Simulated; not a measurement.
# Ce2Ag2Ge2, PBE: a self-consistent calculation at fixed positions

Program: an electronic-structure code (development build), plane waves with its own PAW datasets. The cell matches entry 1509188 of the Crystallography Open Database, at 0.978 times its volume per atom.

## Input

Lengths are in Å, energies in eV and positions fractional. Keys for the starting density, mixing and convergence are left out.

```yaml
crystal:
  lattice:
    - [2.254981, 3.905739, 0.0]
    - [-2.254981, 3.905739, 0.0]
    - [0.0, 0.0, 7.652703]
  atoms:
    - { symbol: Ce, position: [0.0, 0.0, 0.25] }
    - { symbol: Ce, position: [0.0, 0.0, 0.75] }
    - { symbol: Ag, position: [0.3333, 0.3334, 0.0052] }
    - { symbol: Ag, position: [0.6666, 0.6667, 0.5052] }
    - { symbol: Ge, position: [0.3333, 0.3334, 0.4547] }
    - { symbol: Ge, position: [0.6666, 0.6667, 0.9547] }
kpoints:
  mp_grid: { grid: [5, 5, 3], shift: [0.0, 0.0, 0.5] }
magnetization:
  spin_polarized: false
scf:
  occupations: { method: fermi_dirac }
  lower_state_search: "off"
hamiltonian:
  pseudopotentials: { kind: paw }
  xc: pbe
basis:
  ecutwfc: 420
```

## Result

- Free energy: -36925.3781 eV per cell, -6154.2297 eV per atom (its zero depends on the PAW datasets)
- Energy extrapolated to zero smearing: -36925.0992 eV per cell
- Valence electrons: 90
- k-points at the start of the run: 24
- Spin: not polarised

Electrons near each atom are the smooth valence density's integral over a sphere (radii in Å: Ce 1.40, Ag 1.40, Ge 1.40). The spheres may overlap, only waves up to 11 Å⁻¹ are summed, and the values aren't ionic charges.

| Atom | Electrons |
|---|---|
| Ce 1 | 9.30 |
| Ce 2 | 9.30 |
| Ag 3 | 18.23 |
| Ag 4 | 18.23 |
| Ge 5 | 13.03 |
| Ge 6 | 13.03 |

Long-wave Fourier components of the smooth valence density, as its integral over the cell times exp(-iG·r), in electrons:

| h k l | d, Å | Re | Im |
|---|---|---|---|
| 0 1 0 | 3.906 | -12.7 | 0.01 |
| 1 0 0 | 3.906 | -12.7 | -0.01 |
| 1 1 0 | 3.906 | -12.7 | 0.00 |
| 0 0 2 | 3.826 | 34.8 | 10.0 |
| 0 1 1 | 3.479 | -5.93 | -6.58 |
| 0 1 -1 | 3.479 | 5.93 | -6.58 |
| 1 0 1 | 3.479 | -5.93 | -6.58 |
| 1 0 -1 | 3.479 | 5.93 | -6.58 |
| 1 1 1 | 3.479 | 5.93 | 6.58 |
| 1 1 -1 | 3.479 | -5.93 | 6.58 |
| 0 1 2 | 2.733 | -27.0 | -4.17 |
| 0 1 -2 | 2.733 | -27.0 | 4.18 |
| 1 0 2 | 2.733 | -27.0 | -4.18 |
| 1 0 -2 | 2.733 | -27.0 | 4.17 |

This state isn't known to be the ground state.
